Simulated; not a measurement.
# Tb2, r2SCAN: a self-consistent calculation at fixed positions

Program: an electronic-structure code (development build), plane waves with its own PAW datasets. The cell is a known structure type with other elements put in, at an estimated volume. It was generated, and needn't be a real material.

## Input

Lengths are in Å, energies in eV and positions fractional. Keys for the starting density, mixing and convergence are left out.

```yaml
crystal:
  lattice:
    - [1.810996, 3.136733, 0.0]
    - [-1.810996, 3.136733, 0.0]
    - [0.0, 0.0, 5.739292]
  atoms:
    - { symbol: Tb, position: [0.33333, 0.33334, 0.25] }
    - { symbol: Tb, position: [0.66666, 0.66667, 0.75] }
kpoints:
  mp_grid: { grid: [6, 6, 3], shift: [0.0, 0.0, 0.5] }
magnetization:
  spin_polarized: false
scf:
  occupations: { method: fermi_dirac }
  lower_state_search: standard
hamiltonian:
  pseudopotentials: { kind: paw }
  xc: r2scan
basis:
  ecutwfc: 500
```

## Result

- Free energy: -19902.4142 eV per cell, -9951.2071 eV per atom (its zero depends on the PAW datasets)
- Energy extrapolated to zero smearing: -19902.2630 eV per cell
- Valence electrons: 38
- k-points at the start of the run: 56 (the crystal's symmetry wasn't imposed)
- Spin: not polarised

Electrons near each atom are the smooth valence density's integral over a sphere (radii in Å: Tb 1.40). The spheres may overlap, only waves up to 11 Å⁻¹ are summed, and the values aren't ionic charges.

| Atom | Electrons |
|---|---|
| Tb 1 | 16.80 |
| Tb 2 | 16.80 |

Long-wave Fourier components of the smooth valence density, as its integral over the cell times exp(-iG·r), in electrons:

| h k l | d, Å | Re | Im |
|---|---|---|---|
| 0 1 0 | 3.137 | -11.9 | 0.00 |
| 1 0 0 | 3.137 | -11.9 | 0.00 |
| 1 1 0 | 3.137 | -11.9 | 0.00 |
| 0 0 2 | 2.870 | -22.3 | 0.00 |
| 0 1 1 | 2.752 | -18.7 | 0.00 |
| 0 1 -1 | 2.752 | 18.7 | 0.00 |
| 1 0 1 | 2.752 | -18.7 | 0.00 |
| 1 0 -1 | 2.752 | 18.7 | 0.00 |
| 1 1 1 | 2.752 | 18.7 | 0.00 |
| 1 1 -1 | 2.752 | -18.7 | 0.00 |
| 0 1 2 | 2.117 | 8.40 | 0.00 |
| 0 1 -2 | 2.117 | 8.40 | 0.00 |
| 1 0 2 | 2.117 | 8.40 | 0.00 |
| 1 0 -2 | 2.117 | 8.40 | 0.00 |

This state isn't known to be the ground state.
